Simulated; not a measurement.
# Pb4S4, r2SCAN: a self-consistent calculation at fixed positions

Program: an electronic-structure code (development build), plane waves with its own PAW datasets. The cell is strained, with displaced atoms. It was generated, and needn't be a real material.

## Input

Lengths are in Å, energies in eV and positions fractional. Keys for the starting density, mixing and convergence are left out.

```yaml
crystal:
  lattice:
    - [-5.706752, 3.142735, 3.045205]
    - [2.800355, -2.903424, 5.745056]
    - [2.832508, 3.045859, 0.055141]
  atoms:
    - { symbol: Pb, position: [0.005796, 0.012941, 0.042279] }
    - { symbol: Pb, position: [0.970807, 0.500311, 0.465679] }
    - { symbol: Pb, position: [0.418817, 0.743742, 0.172383] }
    - { symbol: Pb, position: [0.472156, 0.233596, 0.775994] }
    - { symbol: S, position: [0.256344, 0.363127, 0.163581] }
    - { symbol: S, position: [0.207802, 0.83689, 0.653854] }
    - { symbol: S, position: [0.727592, 0.107387, 0.378962] }
    - { symbol: S, position: [0.725408, 0.622783, 0.864126] }
kpoints:
  mp_grid: { grid: [3, 3, 5], shift: [0.0, 0.5, 0.0] }
magnetization:
  spin_polarized: false
scf:
  occupations: { method: methfessel_paxton, width: 0.2144 }
  lower_state_search: "off"
hamiltonian:
  pseudopotentials: { kind: paw }
  xc: r2scan
basis:
  ecutwfc: 500
```

## Result

- Free energy: -51310.7304 eV per cell, -6413.8413 eV per atom (its zero depends on the PAW datasets)
- Energy extrapolated to zero smearing: -51310.7305 eV per cell
- Valence electrons: 80
- k-points at the start of the run: 23
- Spin: not polarised

Electrons near each atom are the smooth valence density's integral over a sphere (radii in Å: Pb 1.40, S 1.32). The spheres may overlap, only waves up to 11 Å⁻¹ are summed, and the values aren't ionic charges.

| Atom | Electrons |
|---|---|
| Pb 1 | 11.90 |
| Pb 2 | 11.90 |
| Pb 3 | 11.97 |
| Pb 4 | 11.89 |
| S 5 | 5.37 |
| S 6 | 5.45 |
| S 7 | 5.25 |
| S 8 | 5.22 |

Long-wave Fourier components of the smooth valence density, as its integral over the cell times exp(-iG·r), in electrons:

| h k l | d, Å | Re | Im |
|---|---|---|---|
| 1 0 0 | 6.934 | 1.09 | -6.01 |
| 0 1 0 | 6.929 | 0.35 | -0.02 |
| 1 -1 0 | 5.344 | -3.24 | -2.76 |
| 1 1 0 | 4.553 | 3.26 | 0.00 |
| 0 0 1 | 4.057 | 5.38 | -3.46 |
| 1 0 -1 | 3.896 | -3.27 | 0.85 |
| 0 1 -1 | 3.587 | 3.04 | 1.61 |
| 2 0 0 | 3.467 | 16.4 | 9.25 |
| 0 2 0 | 3.465 | -1.13 | -4.07 |
| 1 -1 -1 | 3.450 | -0.88 | 0.41 |
| 0 1 1 | 3.420 | 18.9 | 2.47 |
| 1 1 -1 | 3.344 | 20.5 | 0.96 |
| 2 -1 0 | 3.319 | 4.13 | -0.34 |
| 1 -2 0 | 3.317 | 19.6 | 6.80 |

This state isn't known to be the ground state.
